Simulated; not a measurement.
# SnSe4Cu2Hg, HSE06: a self-consistent calculation at fixed positions

Program: an electronic-structure code (development build), plane waves with its own PAW datasets. The cell is strained, with displaced atoms. It was generated, and needn't be a real material.

## Input

Lengths are in Å, energies in eV and positions fractional. Keys for the starting density, mixing and convergence are left out.

```yaml
crystal:
  lattice:
    - [0.007639, 6.036384, 0.072146]
    - [5.994654, 0.007639, -0.028837]
    - [3.029391, 2.951349, -5.511658]
  atoms:
    - { symbol: Sn, position: [0.502806, 0.500909, 0.004483] }
    - { symbol: Se, position: [0.403267, 0.397853, 0.712375] }
    - { symbol: Se, position: [0.589813, 0.12974, 0.284759] }
    - { symbol: Se, position: [0.882826, 0.882819, 0.719526] }
    - { symbol: Se, position: [0.125937, 0.624652, 0.259545] }
    - { symbol: Cu, position: [0.756476, 0.249059, 0.498851] }
    - { symbol: Cu, position: [0.248216, 0.742924, 0.493727] }
    - { symbol: Hg, position: [0.008765, 0.01146, 0.987852] }
kpoints:
  mp_grid: { grid: [2, 2, 2], shift: [0, 0, 0] }
magnetization:
  spin_polarized: false
scf:
  occupations: { method: fermi_dirac }
hamiltonian:
  pseudopotentials: { kind: paw }
  xc: hse06
basis:
  ecutwfc: 420
```

## Result

The hybrid ran on the mesh above. Its free energy and density were then corrected to a 4×4×3 mesh, by adding the change that a PBE run showed between the two meshes.

- Free energy: -54978.2125 eV per cell, -6872.2766 eV per atom (its zero depends on the PAW datasets)
- Valence electrons: 136
- k-points at the start of the run: 8
- Spin: not polarised

Electrons near each atom are the smooth valence density's integral over a sphere (radii in Å: Sn 1.40, Se 1.40, Cu 1.40, Hg 1.40). The spheres may overlap, only waves up to 11 Å⁻¹ are summed, and the values aren't ionic charges.

| Atom | Electrons |
|---|---|
| Sn 1 | 12.25 |
| Se 2 | 15.11 |
| Se 3 | 15.14 |
| Se 4 | 15.12 |
| Se 5 | 15.15 |
| Cu 6 | 18.60 |
| Cu 7 | 18.60 |
| Hg 8 | 18.56 |

Long-wave Fourier components of the smooth valence density, as its integral over the cell times exp(-iG·r), in electrons:

| h k l | d, Å | Re | Im |
|---|---|---|---|
| 0 0 1 | 5.532 | -16.1 | -0.11 |
| 1 0 0 | 5.354 | 3.40 | -1.81 |
| 0 1 1 | 5.293 | 4.86 | 2.11 |
| 0 1 0 | 5.249 | 3.76 | -0.47 |
| 1 0 1 | 5.244 | 2.79 | 0.66 |
| 1 1 1 | 4.259 | -7.26 | -3.71 |
| 1 -1 0 | 4.247 | -7.00 | -2.11 |
| 1 -1 -1 | 3.409 | 54.0 | -47.7 |
| 1 1 0 | 3.392 | 55.9 | 44.4 |
| 1 1 2 | 3.358 | 53.7 | -44.2 |
| 1 -1 1 | 3.330 | 48.6 | 46.3 |
| 1 0 -1 | 3.182 | 9.70 | -3.15 |
| 0 1 2 | 3.155 | 6.53 | 3.28 |
| 0 1 -1 | 3.127 | 4.88 | -0.52 |

This state isn't known to be the ground state.
